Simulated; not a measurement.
# B5Bi2O12, r2SCAN: a self-consistent calculation at fixed positions

Program: an electronic-structure code (development build), plane waves with its own PAW datasets. The cell is a crystal's, with a point defect. It was generated, and needn't be a real material.

## Input

Lengths are in Å, energies in eV and positions fractional. Keys for the starting density, mixing and convergence are left out.

```yaml
crystal:
  lattice:
    - [1.828565, 2.440345, 6.301615]
    - [3.654873, -2.608643, 0.052118]
    - [1.652229, 5.137485, -6.368666]
  atoms:
    - { symbol: B, position: [0.602924, 0.398208, 0.10743] }
    - { symbol: B, position: [0.002817, 0.500496, 0.310214] }
    - { symbol: B, position: [0.501404, 0.998721, 0.80534] }
    - { symbol: B, position: [0.052177, 0.438225, 0.743966] }
    - { symbol: B, position: [0.559868, 0.943254, 0.251153] }
    - { symbol: Bi, position: [0.004303, 0.996954, 0.003143] }
    - { symbol: Bi, position: [0.496648, 0.501145, 0.503133] }
    - { symbol: O, position: [0.476323, 0.230764, 0.922446] }
    - { symbol: O, position: [0.97253, 0.738264, 0.424383] }
    - { symbol: O, position: [0.064971, 0.217103, 0.613695] }
    - { symbol: O, position: [0.570197, 0.7184, 0.117532] }
    - { symbol: O, position: [0.183565, 0.394123, 0.312431] }
    - { symbol: O, position: [0.682951, 0.897296, 0.80846] }
    - { symbol: O, position: [0.013553, 0.398718, 0.897342] }
    - { symbol: O, position: [0.520991, 0.897415, 0.40062] }
    - { symbol: O, position: [0.050437, 0.75952, 0.738565] }
    - { symbol: O, position: [0.55658, 0.258204, 0.24282] }
    - { symbol: O, position: [0.335776, 0.857181, 0.645511] }
    - { symbol: O, position: [0.835724, 0.356512, 0.1498] }
kpoints:
  mp_grid: { grid: [3, 4, 3], shift: [0.5, 0.5, 0.0] }
magnetization:
  spin_polarized: false
scf:
  occupations: { method: fermi_dirac }
  lower_state_search: "off"
hamiltonian:
  pseudopotentials: { kind: paw }
  xc: r2scan
basis:
  ecutwfc: 500
```

## Result

- Free energy: -32428.5518 eV per cell, -1706.7659 eV per atom (its zero depends on the PAW datasets)
- Energy extrapolated to zero smearing: -32428.3601 eV per cell
- Valence electrons: 117
- k-points at the start of the run: 18
- Spin: not polarised

Electrons near each atom are the smooth valence density's integral over a sphere (radii in Å: B 1.15, Bi 1.40, O 0.95). The spheres may overlap, only waves up to 11 Å⁻¹ are summed, and the values aren't ionic charges.

| Atom | Electrons |
|---|---|
| B 1 | 4.70 |
| B 2 | 5.50 |
| B 3 | 5.62 |
| B 4 | 4.81 |
| B 5 | 4.85 |
| Bi 6 | 12.59 |
| Bi 7 | 12.65 |
| O 8 | 6.04 |
| O 9 | 5.64 |
| O 10 | 5.64 |
| O 11 | 6.02 |
| O 12 | 5.94 |
| O 13 | 5.92 |
| O 14 | 5.78 |
| O 15 | 5.82 |
| O 16 | 5.62 |
| O 17 | 5.94 |
| O 18 | 5.70 |
| O 19 | 5.98 |

Long-wave Fourier components of the smooth valence density, as its integral over the cell times exp(-iG·r), in electrons:

| h k l | d, Å | Re | Im |
|---|---|---|---|
| 0 0 1 | 7.394 | 1.10 | -1.46 |
| 1 0 0 | 6.334 | -1.72 | 1.63 |
| 1 0 -1 | 6.318 | 5.22 | 1.06 |
| 0 1 0 | 4.383 | -1.03 | -0.92 |
| 0 1 -1 | 4.190 | 19.1 | -21.2 |
| 1 0 1 | 4.036 | 18.5 | 20.0 |
| 1 0 -2 | 4.024 | -1.16 | -1.77 |
| 1 1 -1 | 3.805 | 1.34 | 0.81 |
| 1 -1 0 | 3.736 | 2.72 | 4.31 |
| 0 0 2 | 3.697 | 3.69 | 3.85 |
| 2 0 -1 | 3.500 | 1.74 | -2.15 |
| 1 1 0 | 3.485 | -0.99 | -0.49 |
| 0 1 1 | 3.456 | 3.61 | 0.44 |
| 1 -1 -1 | 3.427 | 0.70 | -1.51 |

This state isn't known to be the ground state.
